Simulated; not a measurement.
# C3Pd2Li2, r2SCAN: a self-consistent calculation at fixed positions

Program: an electronic-structure code (development build), plane waves with its own PAW datasets. The cell is a known structure type with other elements put in, at an estimated volume. It was generated, and needn't be a real material.

## Input

Lengths are in Å, energies in eV and positions fractional. Keys for the starting density, mixing and convergence are left out.

```yaml
crystal:
  lattice:
    - [0.0, 2.971792, 0.0]
    - [5.198376, -1.485896, 0.0]
    - [1.865562, 0.0, -4.711144]
  atoms:
    - { symbol: C, position: [0.7501, 0.5002, 0.7278] }
    - { symbol: C, position: [0.2499, 0.4998, 0.2722] }
    - { symbol: C, position: [0.0, 0.0, 0.0] }
    - { symbol: Pd, position: [0.1511, 0.3022, 0.6689] }
    - { symbol: Pd, position: [0.8489, 0.6978, 0.3311] }
    - { symbol: Li, position: [0.3902, 0.7804, 0.8301] }
    - { symbol: Li, position: [0.6098, 0.2196, 0.1699] }
kpoints:
  mp_grid: { grid: [6, 4, 4], shift: [0.0, 0.5, 0.0] }
magnetization:
  spin_polarized: false
scf:
  occupations: { method: fermi_dirac }
  lower_state_search: "off"
hamiltonian:
  pseudopotentials: { kind: paw }
  xc: r2scan
basis:
  ecutwfc: 500
```

## Result

- Free energy: -15127.3296 eV per cell, -2161.0471 eV per atom (its zero depends on the PAW datasets)
- Energy extrapolated to zero smearing: -15127.2825 eV per cell
- Valence electrons: 54
- k-points at the start of the run: 48
- Spin: not polarised

Electrons near each atom are the smooth valence density's integral over a sphere (radii in Å: C 1.06, Pd 1.40, Li 1.40). The spheres may overlap, only waves up to 11 Å⁻¹ are summed, and the values aren't ionic charges.

| Atom | Electrons |
|---|---|
| C 1 | 4.14 |
| C 2 | 4.14 |
| C 3 | 4.03 |
| Pd 4 | 18.64 |
| Pd 5 | 18.64 |
| Li 6 | 3.18 |
| Li 7 | 3.18 |

Long-wave Fourier components of the smooth valence density, as its integral over the cell times exp(-iG·r), in electrons:

| h k l | d, Å | Re | Im |
|---|---|---|---|
| 0 1 0 | 4.833 | -12.0 | 0.00 |
| 0 0 1 | 4.711 | -9.61 | 0.00 |
| 0 1 1 | 4.244 | 28.2 | 0.00 |
| 0 1 -1 | 2.884 | -8.59 | 0.00 |
| 1 0 0 | 2.841 | 12.4 | 0.00 |
| 1 -1 0 | 2.841 | 12.4 | 0.00 |
| 0 2 1 | 2.568 | -4.07 | 0.00 |
| 1 0 1 | 2.558 | 7.16 | 0.00 |
| 1 -1 -1 | 2.558 | 7.16 | 0.00 |
| 0 1 2 | 2.513 | -10.3 | 0.00 |
| 0 2 0 | 2.417 | -12.6 | 0.00 |
| 0 0 2 | 2.356 | -12.9 | 0.00 |
| 1 0 -1 | 2.324 | -16.0 | 0.00 |
| 1 -1 1 | 2.324 | -16.0 | 0.00 |

This state isn't known to be the ground state.
